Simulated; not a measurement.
# SrNb3O6, a composed functional: a self-consistent calculation at fixed positions

Program: an electronic-structure code (development build), plane waves with its own PAW datasets. The cell is a known structure type with other elements put in, then strained and with its atoms displaced. It was generated, and needn't be a real material.

## Input

Lengths are in Å, energies in eV and positions fractional. Keys for the starting density, mixing and convergence are left out.

```yaml
crystal:
  lattice:
    - [5.765848, 3.338292, 1.164165]
    - [-5.784754, 3.370699, 1.165128]
    - [0.018612, -6.716979, 1.187278]
  atoms:
    - { symbol: Sr, position: [0.768841, 0.755077, 0.762744] }
    - { symbol: Nb, position: [0.25825, 0.240187, 0.766032] }
    - { symbol: Nb, position: [0.847832, 0.303452, 0.325334] }
    - { symbol: Nb, position: [0.315856, 0.82795, 0.32771] }
    - { symbol: O, position: [0.026909, 0.752624, 0.527392] }
    - { symbol: O, position: [0.523666, 0.997321, 0.74749] }
    - { symbol: O, position: [0.742716, 0.490707, 0.975843] }
    - { symbol: O, position: [0.536765, 0.721748, 0.992727] }
    - { symbol: O, position: [0.73022, 0.98016, 0.495669] }
    - { symbol: O, position: [0.028024, 0.555645, 0.770656] }
kpoints:
  mp_grid: { grid: [3, 3, 3], shift: [0, 0, 0] }
magnetization:
  spin_polarized: false
scf:
  occupations: { method: fermi_dirac }
hamiltonian:
  pseudopotentials: { kind: paw }
  xc: { preset: r2scan0, exx: 0.224 }
total_charge: -1
basis:
  ecutwfc: 500
```

## Result

The hybrid ran on the mesh above. Its free energy and density were then corrected to a 5×5×5 mesh, by adding the change that an r2SCAN run showed between the two meshes.

- Free energy: -20638.9550 eV per cell, -2063.8955 eV per atom (its zero depends on the PAW datasets)
- Valence electrons: 86
- k-points at the start of the run: 14
- Spin: not polarised

Electrons near each atom are the smooth valence density's integral over a sphere (radii in Å: Sr 1.40, Nb 1.40, O 0.95). The spheres may overlap, only waves up to 11 Å⁻¹ are summed, and the values aren't ionic charges.

| Atom | Electrons |
|---|---|
| Sr 1 | 8.10 |
| Nb 2 | 11.54 |
| Nb 3 | 11.48 |
| Nb 4 | 11.79 |
| O 5 | 5.82 |
| O 6 | 5.85 |
| O 7 | 5.79 |
| O 8 | 5.78 |
| O 9 | 5.82 |
| O 10 | 5.80 |

Long-wave Fourier components of the smooth valence density, as its integral over the cell times exp(-iG·r), in electrons:

| h k l | d, Å | Re | Im |
|---|---|---|---|
| 0 1 -1 | 5.819 | -12.5 | 0.02 |
| 1 0 -1 | 5.791 | -11.9 | 2.90 |
| 1 -1 0 | 5.775 | -12.1 | -0.19 |
| 1 1 -2 | 3.357 | 3.49 | -1.04 |
| 1 -2 1 | 3.348 | 3.65 | 0.70 |
| 2 -1 -1 | 3.332 | 2.07 | -2.98 |
| 0 0 1 | 3.325 | -5.18 | 10.6 |
| 0 1 0 | 3.317 | 1.06 | 8.78 |
| 1 0 0 | 3.315 | 0.79 | 6.67 |
| 0 2 -2 | 2.909 | 14.7 | 3.62 |
| 2 0 -2 | 2.895 | 13.8 | -0.84 |
| 2 -2 0 | 2.888 | 14.3 | 0.18 |
| 1 -1 1 | 2.883 | 12.4 | 11.8 |
| 1 -1 -1 | 2.879 | 5.11 | -14.3 |

This state isn't known to be the ground state.
